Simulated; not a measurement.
# F2Ba2O2Pd, r2SCAN with spin-orbit coupling: a self-consistent calculation at fixed positions

Program: an electronic-structure code (development build), plane waves with its own PAW datasets. The cell matches entry 7117865 of the Crystallography Open Database, at 1.013 times its volume per atom.

## Input

Lengths are in Å, energies in eV and positions fractional. Keys for the starting density, mixing and convergence are left out.

```yaml
crystal:
  lattice:
    - [0.0, 4.157526, 0.0]
    - [4.157526, 0.0, 0.0]
    - [2.078763, 2.078763, -7.05302]
  atoms:
    - { symbol: F, position: [0.75, 0.25, 0.5] }
    - { symbol: F, position: [0.25, 0.75, 0.5] }
    - { symbol: Ba, position: [0.3652, 0.3652, 0.2696] }
    - { symbol: Ba, position: [0.6348, 0.6348, 0.7304] }
    - { symbol: O, position: [0.5, 0.0, 0.0] }
    - { symbol: O, position: [0.0, 0.5, 0.0] }
    - { symbol: Pd, position: [0.0, 0.0, 0.0], spin: 1, spin_axis: [0.27205, 0.27205, -0.92303] }
kpoints:
  mp_grid: { grid: [5, 5, 3], shift: [0.0, 0.0, 0.5] }
magnetization:
  noncollinear: true
  spin_orbit: true
scf:
  occupations: { method: fermi_dirac }
hamiltonian:
  pseudopotentials: { kind: paw_fr }
  xc: r2scan
basis:
  ecutwfc: 500
```

## Result

- Free energy: -21645.5213 eV per cell, -3092.2173 eV per atom (its zero depends on the PAW datasets)
- Energy extrapolated to zero smearing: -21645.4859 eV per cell
- Valence electrons: 64
- k-points at the start of the run: 24
- Spin: spinor wavefunctions, with every site's spin moment under 0.01 μB

Electrons near each atom are the smooth valence density's integral over a sphere (radii in Å: F 0.96, Ba 1.40, O 0.95, Pd 1.40). The spheres may overlap, only waves up to 11 Å⁻¹ are summed, and the values aren't ionic charges.

| Atom | Electrons |
|---|---|
| F 1 | 6.75 |
| F 2 | 6.75 |
| Ba 3 | 7.39 |
| Ba 4 | 7.39 |
| O 5 | 5.65 |
| O 6 | 5.65 |
| Pd 7 | 17.36 |

Long-wave Fourier components of the smooth valence density, as its integral over the cell times exp(-iG·r), in electrons:

| h k l | d, Å | Re | Im |
|---|---|---|---|
| 0 0 1 | 7.053 | 12.5 | 0.00 |
| 0 1 0 | 3.988 | 6.81 | 0.00 |
| 0 1 1 | 3.988 | 6.81 | 0.00 |
| 1 0 0 | 3.988 | 6.81 | 0.00 |
| 1 0 1 | 3.988 | 6.81 | 0.00 |
| 0 0 2 | 3.526 | 26.1 | 0.00 |
| 0 1 2 | 3.115 | 18.0 | 0.00 |
| 0 1 -1 | 3.115 | 18.0 | 0.00 |
| 1 0 2 | 3.115 | 18.0 | 0.00 |
| 1 0 -1 | 3.115 | 18.0 | 0.00 |
| 1 1 1 | 2.940 | -1.89 | 0.00 |
| 1 -1 0 | 2.940 | -1.89 | 0.00 |
| 1 1 0 | 2.713 | 12.1 | 0.00 |
| 1 1 2 | 2.713 | 12.1 | 0.00 |

This state isn't known to be the ground state.
